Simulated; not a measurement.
# SmPd3, r2SCAN: a self-consistent calculation at fixed positions

Program: an electronic-structure code (development build), plane waves with its own PAW datasets. The cell is a slab in vacuum. It was generated, and needn't be a real material.

## Input

Lengths are in Å, energies in eV and positions fractional. Keys for the starting density, mixing and convergence are left out.

```yaml
crystal:
  lattice:
    - [4.092771, 0.0, 0.0]
    - [-0.001602, 4.091558, 0.0]
    - [0.0, 0.0, 19.38583602]
  atoms:
    - { symbol: Sm, position: [0.056967, 0.989995, 0.43846445] }
    - { symbol: Pd, position: [0.029519, 0.424574, 0.56153555] }
    - { symbol: Pd, position: [0.471571, 0.039918, 0.53631974] }
    - { symbol: Pd, position: [0.517425, 0.555527, 0.43950095] }
kpoints:
  mp_grid: { grid: [5, 5, 1], shift: [0.0, 0.0, 0.0] }
magnetization:
  spin_polarized: false
scf:
  occupations: { method: fermi_dirac }
hamiltonian:
  pseudopotentials: { kind: paw }
  xc: r2scan
efield:
  axis: 3
  dipole_correction: true
basis:
  ecutwfc: 500
```

## Result

- Free energy: -29209.2503 eV per cell, -7302.3126 eV per atom (its zero depends on the PAW datasets)
- Energy extrapolated to zero smearing: -29209.1264 eV per cell
- Valence electrons: 70
- k-points at the start of the run: 13
- Spin: not polarised

Electrons near each atom are the smooth valence density's integral over a sphere (radii in Å: Sm 1.40, Pd 1.40). The spheres may overlap, only waves up to 11 Å⁻¹ are summed, and the values aren't ionic charges.

| Atom | Electrons |
|---|---|
| Sm 1 | 13.86 |
| Pd 2 | 17.16 |
| Pd 3 | 17.37 |
| Pd 4 | 17.36 |

Long-wave Fourier components of the smooth valence density, as its integral over the cell times exp(-iG·r), in electrons:

| h k l | d, Å | Re | Im |
|---|---|---|---|
| 0 0 1 | 19.386 | -64.9 | -1.75 |
| 0 0 2 | 9.693 | 50.9 | 2.59 |
| 0 0 3 | 6.462 | -31.5 | -2.06 |
| 0 0 4 | 4.846 | 10.9 | 0.27 |
| 1 0 0 | 4.093 | -3.86 | -7.46 |
| 0 1 0 | 4.092 | -1.26 | -4.39 |
| 1 0 1 | 4.005 | 4.90 | 10.4 |
| 1 0 -1 | 4.005 | 3.53 | 3.50 |
| 0 1 1 | 4.003 | 5.79 | 3.43 |
| 0 1 -1 | 4.003 | -4.70 | 4.96 |
| 0 0 5 | 3.877 | 7.20 | 2.27 |
| 1 0 2 | 3.770 | -6.45 | -11.6 |
| 1 0 -2 | 3.770 | -3.86 | 0.41 |
| 0 1 2 | 3.769 | -8.10 | -2.57 |

This state isn't known to be the ground state.
